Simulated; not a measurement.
# Sb4Sr2Li4, LDA: a self-consistent calculation at fixed positions

Program: an electronic-structure code (development build), plane waves with its own PAW datasets. The cell is a crystal's, with a point defect. It was generated, and needn't be a real material.

## Input

Lengths are in Å, energies in eV and positions fractional. Keys for the starting density, mixing and convergence are left out.

```yaml
crystal:
  lattice:
    - [-0.033258, 5.058163, 0.013837]
    - [-0.085296, 0.021266, 7.600346]
    - [8.144132, 2.464472, -3.883327]
  atoms:
    - { symbol: Sb, position: [0.00895, 0.302232, 0.992357] }
    - { symbol: Sb, position: [0.984689, 0.666186, 0.982289] }
    - { symbol: Sb, position: [0.267694, 0.210803, 0.418094] }
    - { symbol: Sb, position: [0.704581, 0.753605, 0.558117] }
    - { symbol: Sr, position: [0.372081, 0.639768, 0.26172] }
    - { symbol: Sr, position: [0.638108, 0.35213, 0.74645] }
    - { symbol: Li, position: [0.835505, 0.38074, 0.369123] }
    - { symbol: Li, position: [0.177882, 0.014099, 0.633217] }
    - { symbol: Li, position: [0.817887, 0.963451, 0.340719] }
    - { symbol: Li, position: [0.21353, 0.628936, 0.631463] }
kpoints:
  mp_grid: { grid: [4, 3, 3], shift: [0.5, 0.5, 0.5] }
magnetization:
  spin_polarized: false
scf:
  occupations: { method: methfessel_paxton, width: 0.2736 }
  lower_state_search: "off"
hamiltonian:
  pseudopotentials: { kind: paw }
  xc: lda
basis:
  ecutwfc: 420
```

## Result

- Free energy: -33043.8263 eV per cell, -3304.3826 eV per atom (its zero depends on the PAW datasets)
- Energy extrapolated to zero smearing: -33043.8279 eV per cell
- Valence electrons: 92
- k-points at the start of the run: 18
- Spin: not polarised

Electrons near each atom are the smooth valence density's integral over a sphere (radii in Å: Sb 1.40, Sr 1.40, Li 1.40). The spheres may overlap, only waves up to 11 Å⁻¹ are summed, and the values aren't ionic charges.

| Atom | Electrons |
|---|---|
| Sb 1 | 13.08 |
| Sb 2 | 13.09 |
| Sb 3 | 13.10 |
| Sb 4 | 13.16 |
| Sr 5 | 7.98 |
| Sr 6 | 7.99 |
| Li 7 | 2.68 |
| Li 8 | 2.55 |
| Li 9 | 2.53 |
| Li 10 | 2.61 |

Long-wave Fourier components of the smooth valence density, as its integral over the cell times exp(-iG·r), in electrons:

| h k l | d, Å | Re | Im |
|---|---|---|---|
| 0 0 1 | 8.116 | -5.24 | 0.08 |
| 0 1 -1 | 6.942 | -13.2 | -0.64 |
| 0 1 0 | 6.824 | -16.1 | -0.47 |
| 1 0 0 | 4.847 | 13.5 | 0.15 |
| 1 0 1 | 4.811 | 12.2 | 1.88 |
| 0 1 -2 | 4.455 | -18.1 | 1.94 |
| 0 1 1 | 4.362 | -13.7 | -4.43 |
| 1 1 0 | 4.221 | -17.6 | -6.10 |
| 1 -1 1 | 4.200 | -14.3 | -2.33 |
| 0 0 2 | 4.058 | 21.9 | 6.02 |
| 0 2 -1 | 3.799 | 11.4 | 2.27 |
| 1 1 -1 | 3.781 | 6.82 | 1.64 |
| 1 -1 2 | 3.732 | 10.7 | 0.99 |
| 1 -1 0 | 3.728 | 9.23 | 0.54 |

This state isn't known to be the ground state.
